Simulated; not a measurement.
# Fe2O2Br2, PBE +U: a self-consistent calculation at fixed positions

Program: an electronic-structure code (development build), plane waves with its own PAW datasets. The cell is a known structure type with other elements put in, then strained and with its atoms displaced. It was generated, and needn't be a real material.

## Input

Lengths are in Å, energies in eV and positions fractional. Keys for the starting density, mixing and convergence are left out.

```yaml
crystal:
  lattice:
    - [3.852386, -0.039091, -0.013735]
    - [-0.082874, 8.590969, 0.017622]
    - [-0.012087, 0.007315, 3.591639]
  atoms:
    - { symbol: Fe, position: [0.010794, 0.087093, 0.5038] }
    - { symbol: Fe, position: [0.504225, 0.899916, 0.996861] }
    - { symbol: O, position: [0.994545, 0.918178, 0.98517] }
    - { symbol: O, position: [0.492584, 0.086761, 0.493437] }
    - { symbol: Br, position: [0.003981, 0.299298, 4.7e-05] }
    - { symbol: Br, position: [0.494253, 0.702112, 0.509674] }
kpoints:
  mp_grid: { grid: [5, 2, 5], shift: [0.5, 0.0, 0.0] }
magnetization:
  spin_polarized: true
scf:
  occupations: { method: methfessel_paxton, width: 0.0143 }
hamiltonian:
  pseudopotentials: { kind: paw }
  xc: pbe
  hubbard:
    projectors: all-electron-ortho-atomic
    sites: [{ species: Fe, l: d, u_eff: 2.1 }]
basis:
  ecutwfc: 420
```

## Result

- Free energy: -15659.5578 eV per cell, -2609.9263 eV per atom (its zero depends on the PAW datasets)
- Energy extrapolated to zero smearing: -15659.5578 eV per cell
- Valence electrons: 58
- k-points at the start of the run: 26
- Spin: collinear
- Total spin moment of the cell: about 0.0 μB

Electrons near each atom are the smooth valence density's integral over a sphere (radii in Å: Fe 1.40, O 0.95, Br 1.40). The spheres may overlap, only waves up to 11 Å⁻¹ are summed, and the values aren't ionic charges. The spin moments are the program's own, from other spheres that don't overlap.

| Atom | Electrons | Spin moment, μB |
|---|---|---|
| Fe 1 | 15.52 | 3.58 |
| Fe 2 | 15.51 | -3.61 |
| O 3 | 5.66 | -0.12 |
| O 4 | 5.64 | 0.11 |
| Br 5 | 6.06 | 0.25 |
| Br 6 | 6.11 | -0.23 |

Long-wave Fourier components of the smooth valence density, as its integral over the cell times exp(-iG·r), in electrons:

| h k l | d, Å | Re | Im |
|---|---|---|---|
| 0 1 0 | 8.590 | 31.3 | 0.84 |
| 0 2 0 | 4.295 | 7.56 | 0.75 |
| 1 0 0 | 3.852 | -0.02 | -0.83 |
| 0 0 1 | 3.592 | 0.00 | 1.02 |
| 1 -1 0 | 3.541 | 1.35 | 15.0 |
| 1 1 0 | 3.489 | -0.22 | -15.7 |
| 0 1 1 | 3.318 | -1.01 | 11.9 |
| 0 1 -1 | 3.309 | 0.01 | 10.7 |
| 1 -2 0 | 2.896 | 3.19 | 9.51 |
| 0 3 0 | 2.863 | -0.31 | -0.58 |
| 1 2 0 | 2.840 | 0.63 | -9.80 |
| 0 2 1 | 2.761 | -1.75 | 29.8 |
| 0 2 -1 | 2.750 | -0.97 | 29.4 |
| 1 0 -1 | 2.636 | -8.24 | 0.89 |

This state isn't known to be the ground state.
